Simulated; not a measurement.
# F6TiRb2K, PBE: a self-consistent calculation at fixed positions

Program: an electronic-structure code (development build), plane waves with its own PAW datasets. The cell is strained, with displaced atoms. It was generated, and needn't be a real material.

## Input

Lengths are in Å, energies in eV and positions fractional. Keys for the starting density, mixing and convergence are left out.

```yaml
crystal:
  lattice:
    - [0.118759, 4.246161, 4.538752]
    - [4.302073, 0.077777, 4.579734]
    - [4.360423, 4.345493, 0.019427]
  atoms:
    - { symbol: F, position: [0.791875, 0.185506, 0.2572] }
    - { symbol: F, position: [0.213564, 0.775822, 0.214982] }
    - { symbol: F, position: [0.240589, 0.770651, 0.75586] }
    - { symbol: F, position: [0.777932, 0.190592, 0.777461] }
    - { symbol: F, position: [0.209271, 0.173241, 0.811717] }
    - { symbol: F, position: [0.761082, 0.733581, 0.208701] }
    - { symbol: Ti, position: [0.980819, 0.962162, 0.059431] }
    - { symbol: Rb, position: [0.281866, 0.251329, 0.220034] }
    - { symbol: Rb, position: [0.723549, 0.772834, 0.784654] }
    - { symbol: K, position: [0.506576, 0.440415, 0.525061] }
kpoints:
  mp_grid: { grid: [4, 4, 4], shift: [0.0, 0.5, 0.0] }
magnetization:
  spin_polarized: false
scf:
  occupations: { method: fermi_dirac }
  lower_state_search: "off"
hamiltonian:
  pseudopotentials: { kind: paw }
  xc: pbe
basis:
  ecutwfc: 420
```

## Result

- Free energy: -15433.6854 eV per cell, -1543.3685 eV per atom (its zero depends on the PAW datasets)
- Energy extrapolated to zero smearing: -15433.5641 eV per cell
- Valence electrons: 81
- k-points at the start of the run: 32
- Spin: not polarised

Electrons near each atom are the smooth valence density's integral over a sphere (radii in Å: F 0.96, Ti 1.40, Rb 1.40, K 1.40). The spheres may overlap, only waves up to 11 Å⁻¹ are summed, and the values aren't ionic charges.

| Atom | Electrons |
|---|---|
| F 1 | 6.79 |
| F 2 | 6.85 |
| F 3 | 6.70 |
| F 4 | 6.73 |
| F 5 | 6.72 |
| F 6 | 6.71 |
| Ti 7 | 12.44 |
| Rb 8 | 7.46 |
| Rb 9 | 7.48 |
| K 10 | 8.07 |

Long-wave Fourier components of the smooth valence density, as the integral over the cell of the density times exp(-iG·r), in electrons:

| h k l | d, Å | Re | Im |
|---|---|---|---|
| 1 1 1 | 5.113 | 4.83 | -0.70 |
| 0 0 1 | 5.084 | 11.2 | -2.39 |
| 0 1 0 | 4.984 | 12.8 | 1.16 |
| 1 0 0 | 4.923 | 6.86 | 1.53 |
| 1 1 0 | 4.549 | 17.1 | 4.12 |
| 0 1 1 | 4.269 | 16.5 | 4.54 |
| 1 0 1 | 4.254 | 16.6 | -5.11 |
| 1 2 1 | 3.135 | 11.7 | -2.06 |
| 0 1 -1 | 3.115 | 10.7 | 4.07 |
| 2 1 1 | 3.099 | 11.8 | -7.18 |
| 1 0 -1 | 3.092 | 10.0 | 3.26 |
| 1 1 2 | 3.078 | 9.08 | -2.34 |
| 1 -1 0 | 2.953 | 10.9 | -1.40 |
| 2 2 1 | 2.727 | 1.92 | -2.21 |

This state isn't known to be the ground state.
